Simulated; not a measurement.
# Be2Ga, PBE: a self-consistent calculation at fixed positions

Program: an electronic-structure code (development build), plane waves with its own PAW datasets. The cell is a known structure type with other elements put in, at an estimated volume. It was generated, and needn't be a real material.

## Input

Lengths are in Å, energies in eV and positions fractional. Keys for the starting density, mixing and convergence are left out.

```yaml
crystal:
  lattice:
    - [0.0, 2.660881, 2.660881]
    - [2.660881, 0.0, 2.660881]
    - [2.660881, 2.660881, 0.0]
  atoms:
    - { symbol: Be, position: [0.25, 0.25, 0.25] }
    - { symbol: Be, position: [0.75, 0.75, 0.75] }
    - { symbol: Ga, position: [0.0, 0.0, 0.0] }
kpoints:
  mp_grid: { grid: [6, 6, 6], shift: [0.0, 0.0, 0.0] }
magnetization:
  spin_polarized: false
scf:
  occupations: { method: fermi_dirac }
  lower_state_search: "off"
hamiltonian:
  pseudopotentials: { kind: paw }
  xc: pbe
basis:
  ecutwfc: 420
```

## Result

- Free energy: -3967.4734 eV per cell, -1322.4911 eV per atom (its zero depends on the PAW datasets)
- Energy extrapolated to zero smearing: -3967.4610 eV per cell
- Valence electrons: 17
- k-points at the start of the run: 16
- Spin: not polarised

Electrons near each atom are the smooth valence density's integral over a sphere (radii in Å: Be 1.31, Ga 1.40). The spheres may overlap, only waves up to 11 Å⁻¹ are summed, and the values aren't ionic charges.

| Atom | Electrons |
|---|---|
| Be 1 | 1.91 |
| Be 2 | 1.91 |
| Ga 3 | 12.59 |

Long-wave Fourier components of the smooth valence density, as its integral over the cell times exp(-iG·r), in electrons:

| h k l | d, Å | Re | Im |
|---|---|---|---|
| 0 0 1 | 3.072 | 9.20 | 0.00 |
| 0 1 0 | 3.072 | 9.20 | 0.00 |
| 1 0 0 | 3.072 | 9.20 | 0.00 |
| 1 1 1 | 3.072 | 9.20 | 0.00 |
| 0 1 1 | 2.661 | 7.76 | 0.00 |
| 1 0 1 | 2.661 | 7.76 | 0.00 |
| 1 1 0 | 2.661 | 7.76 | 0.00 |
| 0 1 -1 | 1.881 | 6.52 | 0.00 |
| 1 0 -1 | 1.881 | 6.52 | 0.00 |
| 1 1 2 | 1.881 | 6.52 | 0.00 |
| 1 -1 0 | 1.881 | 6.52 | 0.00 |
| 1 2 1 | 1.881 | 6.52 | 0.00 |
| 2 1 1 | 1.881 | 6.52 | 0.00 |
| 0 1 2 | 1.605 | 5.65 | 0.00 |

This state isn't known to be the ground state.
